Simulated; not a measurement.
# Rh2PtCaB2, a composed functional: a self-consistent calculation at fixed positions

Program: an electronic-structure code (development build), plane waves with its own PAW datasets. The cell is a crystal's, with a point defect. It was generated, and needn't be a real material.

## Input

Lengths are in Å, energies in eV and positions fractional. Keys for the starting density, mixing and convergence are left out.

```yaml
crystal:
  lattice:
    - [5.62875, -0.038643, -0.016064]
    - [-2.847841, 4.839514, 0.007727]
    - [-0.008447, -0.000185, 2.963651]
  atoms:
    - { symbol: Rh, position: [0.496414, 0.041617, 0.94038] }
    - { symbol: Rh, position: [0.518961, 0.494752, 0.037068] }
    - { symbol: Pt, position: [0.017289, 0.510143, 0.021042] }
    - { symbol: Ca, position: [0.038988, 0.022291, 0.482145] }
    - { symbol: B, position: [0.327444, 0.654226, 0.554614] }
    - { symbol: B, position: [0.673473, 0.347939, 0.578332] }
kpoints:
  mp_grid: { grid: [4, 4, 6], shift: [0.0, 0.0, 0.5] }
magnetization:
  spin_polarized: false
scf:
  occupations: { method: methfessel_paxton, width: 0.0638 }
  lower_state_search: "off"
hamiltonian:
  pseudopotentials: { kind: paw }
  xc:
    exchange: { pbe: { weight: 1.0, kappa: 0.989, mu: 0.1925 } }
    correlation: lyp
basis:
  ecutwfc: 420
```

## Result

- Free energy: -27358.6422 eV per cell, -4559.7737 eV per atom (its zero depends on the PAW datasets)
- Energy extrapolated to zero smearing: -27358.6419 eV per cell
- Valence electrons: 68
- k-points at the start of the run: 48
- Spin: not polarised

Electrons near each atom are the smooth valence density's integral over a sphere (radii in Å: Rh 1.40, Pt 1.40, Ca 1.40, B 1.15). The spheres may overlap, only waves up to 11 Å⁻¹ are summed, and the values aren't ionic charges.

| Atom | Electrons |
|---|---|
| Rh 1 | 16.77 |
| Rh 2 | 16.71 |
| Pt 3 | 17.43 |
| Ca 4 | 8.61 |
| B 5 | 3.05 |
| B 6 | 3.62 |

Long-wave Fourier components of the smooth valence density, as its integral over the cell times exp(-iG·r), in electrons:

| h k l | d, Å | Re | Im |
|---|---|---|---|
| 1 -1 0 | 4.890 | -8.68 | -6.29 |
| 1 0 0 | 4.832 | -8.17 | -2.10 |
| 0 1 0 | 4.820 | -10.0 | -4.25 |
| 0 0 1 | 2.964 | 22.8 | 0.61 |
| 2 -1 0 | 2.814 | -2.91 | 5.55 |
| 1 -2 0 | 2.807 | -0.82 | -3.02 |
| 1 1 0 | 2.774 | -2.58 | 1.31 |
| 1 -1 -1 | 2.540 | -13.0 | 2.23 |
| 1 0 -1 | 2.532 | -12.0 | 4.47 |
| 1 -1 1 | 2.529 | -11.4 | -7.94 |
| 0 1 -1 | 2.525 | -14.2 | -6.77 |
| 0 1 1 | 2.524 | -12.3 | 4.17 |
| 1 0 1 | 2.521 | -12.2 | -2.33 |
| 2 -2 0 | 2.445 | 27.7 | 0.31 |

This state isn't known to be the ground state.
